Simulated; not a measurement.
# Se2Si2Zr2, a composed functional: a self-consistent calculation at fixed positions

Program: an electronic-structure code (development build), plane waves with its own PAW datasets. The cell is a known structure type with other elements put in, then strained and with its atoms displaced. It was generated, and needn't be a real material.

## Input

Lengths are in Å, energies in eV and positions fractional. Keys for the starting density, mixing and convergence are left out.

```yaml
crystal:
  lattice:
    - [3.676573, -0.026363, -0.035695]
    - [-0.026363, 3.644637, -0.007055]
    - [-0.08113, -0.016035, 8.303059]
  atoms:
    - { symbol: Se, position: [0.017319, 0.497305, 0.619758] }
    - { symbol: Se, position: [0.511438, 0.998677, 0.385514] }
    - { symbol: Si, position: [0.006596, 0.999839, 0.997455] }
    - { symbol: Si, position: [0.501991, 0.488374, 0.002205] }
    - { symbol: Zr, position: [0.005243, 0.469492, 0.26151] }
    - { symbol: Zr, position: [0.514825, 0.963893, 0.729246] }
kpoints:
  mp_grid: { grid: [5, 5, 2], shift: [0.0, 0.0, 0.5] }
magnetization:
  spin_polarized: false
scf:
  occupations: { method: fermi_dirac }
  lower_state_search: "off"
hamiltonian:
  pseudopotentials: { kind: paw }
  xc: { exchange: { slater: 0.54, b88: 0.46 }, correlation: pbe }
basis:
  ecutwfc: 420
```

## Result

- Free energy: -20268.9771 eV per cell, -3378.1629 eV per atom (its zero depends on the PAW datasets)
- Energy extrapolated to zero smearing: -20268.9413 eV per cell
- Valence electrons: 64
- k-points at the start of the run: 25
- Spin: not polarised

Electrons near each atom are the smooth valence density's integral over a sphere (radii in Å: Se 1.40, Si 1.40, Zr 1.40). The spheres may overlap, only waves up to 11 Å⁻¹ are summed, and the values aren't ionic charges.

| Atom | Electrons |
|---|---|
| Se 1 | 15.20 |
| Se 2 | 15.17 |
| Si 3 | 3.42 |
| Si 4 | 3.42 |
| Zr 5 | 10.06 |
| Zr 6 | 10.09 |

Long-wave Fourier components of the smooth valence density, as the integral over the cell of the density times exp(-iG·r), in electrons:

| h k l | d, Å | Re | Im |
|---|---|---|---|
| 0 0 1 | 8.302 | -17.7 | 0.31 |
| 0 0 2 | 4.151 | -8.99 | -0.99 |
| 1 0 0 | 3.676 | -0.01 | -0.06 |
| 0 1 0 | 3.644 | -0.05 | 0.02 |
| 1 0 -1 | 3.386 | 0.09 | -2.16 |
| 0 1 -1 | 3.342 | 1.95 | 2.52 |
| 1 0 1 | 3.337 | 1.25 | 2.62 |
| 0 1 1 | 3.332 | -3.20 | -2.82 |
| 1 0 -2 | 2.779 | 0.89 | 18.0 |
| 0 0 3 | 2.767 | 16.8 | -0.35 |
| 0 1 -2 | 2.744 | 0.63 | -18.6 |
| 0 1 2 | 2.733 | 1.02 | 18.1 |
| 1 0 2 | 2.726 | -2.50 | -18.4 |
| 1 -1 0 | 2.607 | -27.8 | 4.60 |

This state isn't known to be the ground state.
